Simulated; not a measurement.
# PClSi2, PBE: a self-consistent calculation at fixed positions

Program: an electronic-structure code (development build), plane waves with its own PAW datasets. The cell is a known structure type with other elements put in, then strained and with its atoms displaced. It was generated, and needn't be a real material.

## Input

Lengths are in Å, energies in eV and positions fractional. Keys for the starting density, mixing and convergence are left out.

```yaml
crystal:
  lattice:
    - [1.994681, 3.472117, 0.033441]
    - [-1.846944, 3.386821, 0.03085]
    - [-1.891954, 1.161181, 6.367095]
  atoms:
    - { symbol: P, position: [0.448461, 0.061634, 0.443179] }
    - { symbol: Cl, position: [0.97616, 0.045, 0.972741] }
    - { symbol: Si, position: [0.31874, 0.495532, 0.757452] }
    - { symbol: Si, position: [0.666063, 0.535079, 0.250452] }
kpoints:
  mp_grid: { grid: [5, 6, 3], shift: [0.0, 0.0, 0.5] }
magnetization:
  spin_polarized: false
scf:
  occupations: { method: fermi_dirac }
  lower_state_search: "off"
hamiltonian:
  pseudopotentials: { kind: paw }
  xc: pbe
basis:
  ecutwfc: 420
```

## Result

- Free energy: -3105.3093 eV per cell, -776.3273 eV per atom (its zero depends on the PAW datasets)
- Energy extrapolated to zero smearing: -3105.3022 eV per cell
- Valence electrons: 20
- k-points at the start of the run: 46
- Spin: not polarised

Electrons near each atom are the smooth valence density's integral over a sphere (radii in Å: P 1.39, Cl 1.28, Si 1.40). The spheres may overlap, only waves up to 11 Å⁻¹ are summed, and the values aren't ionic charges.

| Atom | Electrons |
|---|---|
| P 1 | 4.35 |
| Cl 2 | 6.21 |
| Si 3 | 2.75 |
| Si 4 | 2.98 |

Long-wave Fourier components of the smooth valence density, as its integral over the cell times exp(-iG·r), in electrons:

| h k l | d, Å | Re | Im |
|---|---|---|---|
| 0 0 1 | 6.357 | 2.21 | -0.45 |
| 1 0 0 | 3.366 | 0.69 | -0.11 |
| 1 1 0 | 3.361 | 2.58 | -0.51 |
| 0 1 1 | 3.245 | 1.97 | -0.32 |
| 1 1 1 | 3.244 | 3.55 | 0.89 |
| 1 0 -1 | 3.204 | 3.65 | -0.31 |
| 0 0 2 | 3.178 | 2.73 | 2.62 |
| 0 1 0 | 3.101 | 3.08 | -1.50 |
| 1 0 1 | 2.789 | 5.46 | 2.03 |
| 1 1 -1 | 2.758 | 5.59 | -1.54 |
| 0 1 2 | 2.718 | 5.64 | 0.47 |
| 1 1 2 | 2.573 | 1.29 | -0.08 |
| 1 0 -2 | 2.531 | 1.98 | -0.08 |
| 0 1 -1 | 2.480 | 1.36 | -0.44 |

This state isn't known to be the ground state.
